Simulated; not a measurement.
# Tl4Zr2S6, PBE: a self-consistent calculation at fixed positions

Program: an electronic-structure code (development build), plane waves with its own PAW datasets. The cell is strained, with displaced atoms. It was generated, and needn't be a real material.

## Input

Lengths are in Å, energies in eV and positions fractional. Keys for the starting density, mixing and convergence are left out.

```yaml
crystal:
  lattice:
    - [7.886869, 0.030546, 0.071494]
    - [0.014529, 3.743019, -0.026571]
    - [-1.24005, -0.077059, 10.234932]
  atoms:
    - { symbol: Tl, position: [0.058835, 0.297635, 0.655561] }
    - { symbol: Tl, position: [0.934273, 0.732789, 0.333918] }
    - { symbol: Tl, position: [0.756122, 0.173327, 0.003527] }
    - { symbol: Tl, position: [0.259255, 0.744986, 0.972892] }
    - { symbol: Zr, position: [0.398173, 0.2705, 0.361115] }
    - { symbol: Zr, position: [0.588305, 0.768672, 0.658583] }
    - { symbol: S, position: [0.102148, 0.239215, 0.181677] }
    - { symbol: S, position: [0.849058, 0.657402, 0.816176] }
    - { symbol: S, position: [0.450335, 0.241138, 0.779479] }
    - { symbol: S, position: [0.522405, 0.7767, 0.212605] }
    - { symbol: S, position: [0.676473, 0.290772, 0.508736] }
    - { symbol: S, position: [0.298831, 0.717792, 0.47863] }
kpoints:
  mp_grid: { grid: [3, 5, 2], shift: [0.5, 0.5, 0.0] }
magnetization:
  spin_polarized: false
scf:
  occupations: { method: fermi_dirac, width: 0.0195 }
hamiltonian:
  pseudopotentials: { kind: paw }
  xc: pbe
basis:
  ecutwfc: 420
```

## Result

- Free energy: -59567.1540 eV per cell, -4963.9295 eV per atom (its zero depends on the PAW datasets)
- Energy extrapolated to zero smearing: -59567.1540 eV per cell
- Valence electrons: 112
- k-points at the start of the run: 16
- Spin: not polarised

Electrons near each atom are the smooth valence density's integral over a sphere (radii in Å: Tl 1.40, Zr 1.40, S 1.32). The spheres may overlap, only waves up to 11 Å⁻¹ are summed, and the values aren't ionic charges.

| Atom | Electrons |
|---|---|
| Tl 1 | 11.18 |
| Tl 2 | 11.20 |
| Tl 3 | 11.20 |
| Tl 4 | 11.14 |
| Zr 5 | 10.10 |
| Zr 6 | 10.01 |
| S 7 | 5.22 |
| S 8 | 5.33 |
| S 9 | 5.36 |
| S 10 | 5.26 |
| S 11 | 5.46 |
| S 12 | 5.59 |

Long-wave Fourier components of the smooth valence density, as the integral over the cell of the density times exp(-iG·r), in electrons:

| h k l | d, Å | Re | Im |
|---|---|---|---|
| 0 0 1 | 10.245 | -6.10 | 1.72 |
| 1 0 0 | 7.838 | -3.13 | -0.28 |
| 1 0 -1 | 6.589 | 8.22 | 3.78 |
| 1 0 1 | 5.916 | -1.64 | -0.42 |
| 0 0 2 | 5.122 | -0.01 | 3.19 |
| 1 0 -2 | 4.525 | -6.84 | 0.32 |
| 1 0 2 | 4.085 | 0.41 | -2.29 |
| 2 0 0 | 3.919 | 1.74 | 2.93 |
| 2 0 -1 | 3.804 | -31.8 | 3.76 |
| 0 1 0 | 3.743 | -2.40 | 0.70 |
| 2 0 1 | 3.532 | -7.62 | -0.58 |
| 0 1 -1 | 3.532 | 4.09 | 3.80 |
| 0 1 1 | 3.499 | 8.75 | -0.56 |
| 0 0 3 | 3.415 | 26.3 | 1.28 |

This state isn't known to be the ground state.
